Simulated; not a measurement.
# MnN, PBE0: a self-consistent calculation at fixed positions

Program: an electronic-structure code (development build), plane waves with its own PAW datasets. The cell is a known structure type with other elements put in, then strained and with its atoms displaced. It was generated, and needn't be a real material.

## Input

Lengths are in Å, energies in eV and positions fractional. Keys for the starting density, mixing and convergence are left out.

```yaml
crystal:
  lattice:
    - [-0.010436, 1.981287, 1.983151]
    - [1.984653, -0.017979, 1.990695]
    - [1.976412, 1.98059, -0.009739]
  atoms:
    - { symbol: Mn, position: [0.011368, 0.00654, 0.981336] }
    - { symbol: "N", position: [0.493825, 0.547802, 0.47609] }
kpoints:
  mp_grid: { grid: [5, 5, 5], shift: [0, 0, 0] }
magnetization:
  spin_polarized: false
scf:
  occupations: { method: methfessel_paxton, width: 0.0616 }
hamiltonian:
  pseudopotentials: { kind: paw }
  xc: pbe0
basis:
  ecutwfc: 420
```

## Result

The hybrid ran on the mesh above. Its free energy and density were then corrected to a 8×8×8 mesh, by adding the change that a PBE run showed between the two meshes.

- Free energy: -4280.2127 eV per cell, -2140.1064 eV per atom (its zero depends on the PAW datasets)
- Valence electrons: 20
- k-points at the start of the run: 63
- Spin: not polarised

Electrons near each atom are the smooth valence density's integral over a sphere (radii in Å: Mn 1.40, N 1.02). The spheres may overlap, only waves up to 11 Å⁻¹ are summed, and the values aren't ionic charges.

| Atom | Electrons |
|---|---|
| Mn 1 | 15.78 |
| N 2 | 5.18 |

Long-wave Fourier components of the smooth valence density, as its integral over the cell times exp(-iG·r), in electrons:

| h k l | d, Å | Re | Im |
|---|---|---|---|
| 0 1 0 | 2.310 | 6.13 | 0.46 |
| 1 0 0 | 2.298 | 5.91 | -0.73 |
| 0 0 1 | 2.297 | 5.90 | 0.60 |
| 1 1 1 | 2.282 | 5.92 | 0.35 |
| 1 1 0 | 1.992 | 9.37 | -1.37 |
| 1 0 1 | 1.990 | 9.44 | 0.73 |
| 0 1 1 | 1.986 | 9.40 | 0.26 |
| 0 1 -1 | 1.414 | 5.55 | -1.15 |
| 1 -1 0 | 1.412 | 5.64 | 0.16 |
| 1 0 -1 | 1.407 | 5.27 | -0.94 |
| 1 2 1 | 1.405 | 5.57 | -0.53 |
| 2 1 1 | 1.402 | 5.31 | -0.36 |
| 1 1 2 | 1.399 | 5.27 | 0.57 |
| 1 -1 1 | 1.206 | 3.05 | 0.08 |

A later search on this cell and these settings reached a state 133 meV per atom lower, so the state above isn't the ground state.
